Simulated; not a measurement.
# Sr2N4H8, PBE: a self-consistent calculation at fixed positions

Program: an electronic-structure code (development build), plane waves with its own PAW datasets. The cell is a slab in vacuum. It was generated, and needn't be a real material.

## Input

Lengths are in Å, energies in eV and positions fractional. Keys for the starting density, mixing and convergence are left out.

```yaml
crystal:
  lattice:
    - [6.883085, 0.0, 0.0]
    - [0.341338, 7.678763, 0.0]
    - [0.0, 0.0, 14.6203]
  atoms:
    - { symbol: Sr, position: [0.767636, 0.667712, 0.137708] }
    - { symbol: Sr, position: [0.261859, 0.422907, 0.144739] }
    - { symbol: "N", position: [0.459286, 0.678334, 0.036121] }
    - { symbol: "N", position: [0.941377, 0.410632, 0.032704] }
    - { symbol: "N", position: [0.937576, 0.914174, 0.027087] }
    - { symbol: "N", position: [0.433058, 0.173042, 0.026507] }
    - { symbol: H, position: [0.572773, 0.244015, 0.022309] }
    - { symbol: H, position: [0.078215, 0.855061, 0.019118] }
    - { symbol: H, position: [0.445027, 0.082728, 0.088297] }
    - { symbol: H, position: [0.96862, 0.978158, 0.09033] }
    - { symbol: H, position: [0.831128, 0.337105, 0.051108] }
    - { symbol: H, position: [0.103331, 0.063129, 0.192995] }
    - { symbol: H, position: [0.607411, 0.986666, 0.191749] }
    - { symbol: H, position: [0.326344, 0.743244, 0.042834] }
kpoints:
  mp_grid: { grid: [3, 3, 1], shift: [0.5, 0.0, 0.0] }
magnetization:
  spin_polarized: false
scf:
  occupations: { method: fermi_dirac }
  lower_state_search: "off"
hamiltonian:
  pseudopotentials: { kind: paw }
  xc: pbe
basis:
  ecutwfc: 420
```

## Result

- Free energy: -8742.0564 eV per cell, -624.4326 eV per atom (its zero depends on the PAW datasets)
- Energy extrapolated to zero smearing: -8741.7696 eV per cell
- Valence electrons: 48
- k-points at the start of the run: 5
- Spin: not polarised

Electrons near each atom are the smooth valence density's integral over a sphere (radii in Å: Sr 1.40, N 1.02, H 0.66). The spheres may overlap, only waves up to 11 Å⁻¹ are summed, and the values aren't ionic charges.

| Atom | Electrons |
|---|---|
| Sr 1 | 7.99 |
| Sr 2 | 7.94 |
| N 3 | 4.68 |
| N 4 | 4.70 |
| N 5 | 4.94 |
| N 6 | 4.80 |
| H 7 | 0.79 |
| H 8 | 0.90 |
| H 9 | 0.77 |
| H 10 | 0.88 |
| H 11 | 1.00 |
| H 12 | 0.50 |
| H 13 | 0.50 |
| H 14 | 0.95 |

Long-wave Fourier components of the smooth valence density, as its integral over the cell times exp(-iG·r), in electrons:

| h k l | d, Å | Re | Im |
|---|---|---|---|
| 0 0 1 | 14.620 | 37.9 | -21.8 |
| 0 1 0 | 7.679 | -7.29 | 2.62 |
| 0 0 2 | 7.310 | 17.2 | -27.6 |
| 1 0 0 | 6.876 | 0.26 | 0.29 |
| 0 1 1 | 6.798 | -2.65 | 7.75 |
| 0 1 -1 | 6.798 | -6.66 | -4.17 |
| 1 0 1 | 6.222 | 0.01 | 0.39 |
| 1 0 -1 | 6.222 | 0.30 | 0.67 |
| 0 1 2 | 5.295 | 4.34 | 7.71 |
| 0 1 -2 | 5.295 | -1.23 | -8.07 |
| 1 1 0 | 5.239 | -8.51 | 3.00 |
| 1 -1 0 | 5.013 | 8.94 | 1.02 |
| 1 0 2 | 5.009 | 0.20 | 0.71 |
| 1 0 -2 | 5.009 | -0.26 | 0.95 |

This state isn't known to be the ground state.
